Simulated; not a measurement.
# Ba2LuCu3O7, PBE: a self-consistent calculation at fixed positions

Program: an electronic-structure code (development build), plane waves with its own PAW datasets. The cell is a crystal's, with a point defect. It was generated, and needn't be a real material.

## Input

Lengths are in Å, energies in eV and positions fractional. Keys for the starting density, mixing and convergence are left out.

```yaml
crystal:
  lattice:
    - [3.924811, 0.019572, -0.000207]
    - [0.01991, 3.852457, 0.092207]
    - [-0.000633, 0.276797, 11.223421]
  atoms:
    - { symbol: Ba, position: [0.498882, 0.51271, 0.183929] }
    - { symbol: Ba, position: [0.509658, 0.468565, 0.814585] }
    - { symbol: Lu, position: [0.505842, 0.505425, 0.504337] }
    - { symbol: Cu, position: [0.00034, 0.974351, 7.1e-05] }
    - { symbol: Cu, position: [0.985277, 0.002498, 0.360005] }
    - { symbol: Cu, position: [0.986429, 0.010164, 0.649516] }
    - { symbol: O, position: [0.971988, 0.031003, 0.16014] }
    - { symbol: O, position: [0.001715, 0.018706, 0.842303] }
    - { symbol: O, position: [0.511248, 0.002135, 0.365754] }
    - { symbol: O, position: [0.468881, 0.008056, 0.615052] }
    - { symbol: O, position: [0.99684, 0.491095, 0.382372] }
    - { symbol: O, position: [0.993491, 0.49112, 0.631529] }
    - { symbol: O, position: [0.001372, 0.510234, 2.7e-05] }
kpoints:
  mp_grid: { grid: [5, 5, 2], shift: [0.5, 0.0, 0.0] }
magnetization:
  spin_polarized: false
scf:
  occupations: { method: fermi_dirac }
  lower_state_search: "off"
hamiltonian:
  pseudopotentials: { kind: paw }
  xc: pbe
basis:
  ecutwfc: 420
```

## Result

- Free energy: -50484.2552 eV per cell, -3883.4042 eV per atom (its zero depends on the PAW datasets)
- Energy extrapolated to zero smearing: -50484.1877 eV per cell
- Valence electrons: 144
- k-points at the start of the run: 26
- Spin: not polarised

Electrons near each atom are the smooth valence density's integral over a sphere (radii in Å: Ba 1.40, Lu 1.40, Cu 1.40, O 0.95). The spheres may overlap, only waves up to 11 Å⁻¹ are summed, and the values aren't ionic charges.

| Atom | Electrons |
|---|---|
| Ba 1 | 7.43 |
| Ba 2 | 7.42 |
| Lu 3 | 22.96 |
| Cu 4 | 19.83 |
| Cu 5 | 19.19 |
| Cu 6 | 19.19 |
| O 7 | 5.64 |
| O 8 | 5.69 |
| O 9 | 5.68 |
| O 10 | 5.69 |
| O 11 | 5.68 |
| O 12 | 5.70 |
| O 13 | 5.63 |

Long-wave Fourier components of the smooth valence density, as its integral over the cell times exp(-iG·r), in electrons:

| h k l | d, Å | Re | Im |
|---|---|---|---|
| 0 0 1 | 11.214 | -25.4 | 1.16 |
| 0 0 2 | 5.607 | 22.0 | -0.73 |
| 1 0 0 | 3.925 | 33.4 | 4.28 |
| 0 1 0 | 3.849 | 22.9 | -0.80 |
| 0 0 3 | 3.738 | 24.9 | -0.58 |
| 1 0 -1 | 3.705 | 20.8 | -2.57 |
| 1 0 1 | 3.704 | 23.5 | -0.76 |
| 0 1 1 | 3.696 | 13.5 | 1.84 |
| 0 1 -1 | 3.587 | 10.2 | 3.15 |
| 0 1 2 | 3.248 | -14.1 | 6.20 |
| 1 0 -2 | 3.216 | -3.44 | -2.17 |
| 1 0 2 | 3.215 | -4.71 | 0.79 |
| 0 1 -2 | 3.104 | -13.3 | 2.84 |
| 0 0 4 | 2.803 | -12.7 | 0.72 |

This state isn't known to be the ground state.
